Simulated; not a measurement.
# YbPd2Si2, a composed functional +U: a self-consistent calculation at fixed positions

Program: an electronic-structure code (development build), plane waves with its own PAW datasets. The cell is a slab in vacuum. It was generated, and needn't be a real material.

## Input

Lengths are in Å, energies in eV and positions fractional. Keys for the starting density, mixing and convergence are left out.

```yaml
crystal:
  lattice:
    - [4.190294, 0.0, 0.0]
    - [2.263527, 5.444611, 0.0]
    - [0.0, 0.0, 19.93368395]
  atoms:
    - { symbol: Yb, position: [0.128396, 0.736231, 0.5735861], spin: 1.0 }
    - { symbol: Pd, position: [0.275652, 0.464955, 0.4264139], spin: 1.0 }
    - { symbol: Pd, position: [0.846108, 0.3149, 0.52476528], spin: 1.0 }
    - { symbol: Si, position: [0.45375, 0.102366, 0.49797972], spin: 0.0 }
    - { symbol: Si, position: [0.661716, 0.669706, 0.4473997], spin: 0.0 }
kpoints:
  mp_grid: { grid: [5, 4, 1], shift: [0.0, 0.5, 0.0] }
magnetization:
  spin_polarized: true
scf:
  occupations: { method: fermi_dirac }
hamiltonian:
  pseudopotentials: { kind: paw }
  xc: { exchange: { rpw86: 0.7, pbe: 0.3 }, correlation: lda }
  hubbard:
    projectors: all-electron-ortho-atomic
    sites:
      - { species: Pd, l: d, u: 2.12, j: 0.75 }
      - { species: Yb, l: f, u: 6.95, j: 0.52 }
efield:
  axis: 3
  dipole_correction: true
basis:
  ecutwfc: 420
```

## Result

- Free energy: -29354.7318 eV per cell, -5870.9464 eV per atom (its zero depends on the PAW datasets)
- Energy extrapolated to zero smearing: -29354.6683 eV per cell
- Valence electrons: 68
- k-points at the start of the run: 10
- Spin: collinear, with every site's spin moment under 0.01 μB

Electrons near each atom are the smooth valence density's integral over a sphere (radii in Å: Yb 1.40, Pd 1.40, Si 1.40). The spheres may overlap, only waves up to 11 Å⁻¹ are summed, and the values aren't ionic charges.

| Atom | Electrons |
|---|---|
| Yb 1 | 22.03 |
| Pd 2 | 17.36 |
| Pd 3 | 17.41 |
| Si 4 | 3.34 |
| Si 5 | 3.34 |

Long-wave Fourier components of the smooth valence density, as its integral over the cell times exp(-iG·r), in electrons:

| h k l | d, Å | Re | Im |
|---|---|---|---|
| 0 0 1 | 19.934 | -62.3 | 4.02 |
| 0 0 2 | 9.967 | 47.0 | -7.50 |
| 0 0 3 | 6.645 | -26.5 | 10.1 |
| 0 1 0 | 5.445 | -22.3 | 3.58 |
| 0 1 1 | 5.252 | 12.6 | 3.50 |
| 0 1 -1 | 5.252 | 27.8 | -7.21 |
| 0 0 4 | 4.983 | 5.84 | -11.5 |
| 0 1 2 | 4.778 | -1.58 | -11.9 |
| 0 1 -2 | 4.778 | -27.4 | 6.35 |
| 0 1 3 | 4.211 | -7.66 | 19.2 |
| 0 1 -3 | 4.211 | 21.3 | -1.40 |
| 0 0 5 | 3.987 | 10.4 | 11.6 |
| 1 1 0 | 3.950 | 16.3 | 15.1 |
| 1 1 1 | 3.875 | -13.8 | -5.14 |

This state isn't known to be the ground state.
